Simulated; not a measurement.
# Ni4Pr2, PBE +U: a self-consistent calculation at fixed positions

Program: an electronic-structure code (development build), plane waves with its own PAW datasets. The cell matches entry 1521762 of the Crystallography Open Database, at 1.032 times its volume per atom.

## Input

Lengths are in Å, energies in eV and positions fractional. Keys for the starting density, mixing and convergence are left out.

```yaml
crystal:
  lattice:
    - [0.0, 3.67349729, 3.67349729]
    - [3.67349729, 0.0, 3.67349729]
    - [3.67349729, 3.67349729, 0.0]
  atoms:
    - { symbol: Ni, position: [0.625, 0.625, 0.625], spin: 2.0 }
    - { symbol: Ni, position: [0.125, 0.625, 0.625], spin: 2.0 }
    - { symbol: Ni, position: [0.625, 0.625, 0.125], spin: 2.0 }
    - { symbol: Ni, position: [0.625, 0.125, 0.625], spin: 2.0 }
    - { symbol: Pr, position: [0.0, 0.0, 0.0], spin: 2.0 }
    - { symbol: Pr, position: [0.25, 0.25, 0.25], spin: 2.0 }
kpoints:
  mp_grid: { grid: [4, 4, 4], shift: [0.0, 0.0, 0.0] }
magnetization:
  spin_polarized: true
scf:
  occupations: { method: fermi_dirac, width: 0.0811 }
hamiltonian:
  pseudopotentials: { kind: paw }
  xc: pbe
  hubbard:
    projectors: all-electron-ortho-atomic
    sites:
      - { species: Ni, l: d, u_eff: 6.81 }
      - { species: Pr, l: f, u_eff: 2.75 }
basis:
  ecutwfc: 420
```

## Result

- Free energy: -37217.3886 eV per cell, -6202.8981 eV per atom (its zero depends on the PAW datasets)
- Energy extrapolated to zero smearing: -37217.3412 eV per cell
- Valence electrons: 98
- k-points at the start of the run: 36 (the crystal's symmetry wasn't imposed)
- Spin: collinear
- Total spin moment of the cell: about 3.5 μB

Electrons near each atom are the smooth valence density's integral over a sphere (radii in Å: Ni 1.38, Pr 1.40). The spheres may overlap, only waves up to 11 Å⁻¹ are summed, and the values aren't ionic charges. The spin moments are the program's own, from other spheres that don't overlap.

| Atom | Electrons | Spin moment, μB |
|---|---|---|
| Ni 1 | 17.63 | -0.91 |
| Ni 2 | 17.63 | -0.90 |
| Ni 3 | 17.63 | 0.99 |
| Ni 4 | 17.63 | -0.92 |
| Pr 5 | 10.65 | 2.24 |
| Pr 6 | 10.65 | 2.24 |

Long-wave Fourier components of the smooth valence density, as its integral over the cell times exp(-iG·r), in electrons:

| h k l | d, Å | Re | Im |
|---|---|---|---|
| 0 0 1 | 4.242 | -13.7 | 13.7 |
| 0 1 0 | 4.242 | -13.7 | 13.7 |
| 1 0 0 | 4.242 | -13.7 | 13.7 |
| 1 1 1 | 4.242 | -13.7 | -13.7 |
| 0 1 1 | 3.674 | 0.00 | -0.02 |
| 1 0 1 | 3.674 | 0.00 | -0.02 |
| 0 1 -1 | 2.598 | 8.79 | 0.00 |
| 1 0 -1 | 2.598 | 8.74 | 0.00 |
| 1 1 2 | 2.598 | 8.71 | 0.00 |
| 1 2 1 | 2.598 | 8.77 | 0.00 |
| 1 -1 0 | 2.598 | 8.69 | 0.00 |
| 2 1 1 | 2.598 | 8.78 | 0.00 |
| 0 1 2 | 2.215 | 19.3 | 19.3 |
| 0 2 1 | 2.215 | 19.3 | 19.3 |

A later search on this cell and these settings reached a lower state, so the state above isn't the ground state. An open f shell has many self-consistent states, and a run often ends in a higher one.
